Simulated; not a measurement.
# HoBi, a composed functional: a self-consistent calculation at fixed positions

Program: an electronic-structure code (development build), plane waves with its own PAW datasets. The cell is a known structure type with other elements put in, then strained and with its atoms displaced. It was generated, and needn't be a real material.

## Input

Lengths are in Å, energies in eV and positions fractional. Keys for the starting density, mixing and convergence are left out.

```yaml
crystal:
  lattice:
    - [-0.059466, 3.001922, 3.009328]
    - [2.981467, -0.033404, 2.983266]
    - [3.03843, 3.032823, -0.090367]
  atoms:
    - { symbol: Ho, position: [0.419516, 0.413533, 0.633485] }
    - { symbol: Bi, position: [0.986069, 0.989607, 0.086609] }
kpoints:
  mp_grid: { grid: [5, 5, 5], shift: [0.0, 0.5, 0.5] }
magnetization:
  spin_polarized: false
scf:
  occupations: { method: fermi_dirac }
  lower_state_search: "off"
hamiltonian:
  pseudopotentials: { kind: paw }
  xc: { exchange: { slater: 0.39, b88: 0.61 }, correlation: pbesol }
basis:
  ecutwfc: 420
```

## Result

- Free energy: -23515.3209 eV per cell, -11757.6605 eV per atom (its zero depends on the PAW datasets)
- Energy extrapolated to zero smearing: -23514.9915 eV per cell
- Valence electrons: 36
- k-points at the start of the run: 63
- Spin: not polarised

Electrons near each atom are the smooth valence density's integral over a sphere (radii in Å: Ho 1.40, Bi 1.40). The spheres may overlap, only waves up to 11 Å⁻¹ are summed, and the values aren't ionic charges.

| Atom | Electrons |
|---|---|
| Ho 1 | 19.10 |
| Bi 2 | 13.18 |

Long-wave Fourier components of the smooth valence density, as its integral over the cell times exp(-iG·r), in electrons:

| h k l | d, Å | Re | Im |
|---|---|---|---|
| 0 0 1 | 3.577 | -2.03 | 6.37 |
| 1 0 0 | 3.529 | -3.84 | -6.47 |
| 0 1 0 | 3.489 | -3.55 | -7.12 |
| 1 1 1 | 3.438 | -6.04 | -6.58 |
| 1 1 0 | 3.039 | 14.7 | 13.0 |
| 0 1 1 | 3.038 | 20.2 | -7.68 |
| 1 0 1 | 3.034 | 20.1 | -8.00 |
| 1 0 -1 | 2.191 | 6.41 | 13.1 |
| 0 1 -1 | 2.170 | 6.01 | 13.0 |
| 1 -1 0 | 2.148 | 15.1 | -0.28 |
| 1 1 2 | 2.145 | 11.2 | -9.94 |
| 2 1 1 | 2.125 | 12.2 | 5.19 |
| 1 2 1 | 2.109 | 11.8 | 5.34 |
| 1 1 -1 | 1.863 | 5.51 | -5.83 |

This state isn't known to be the ground state.
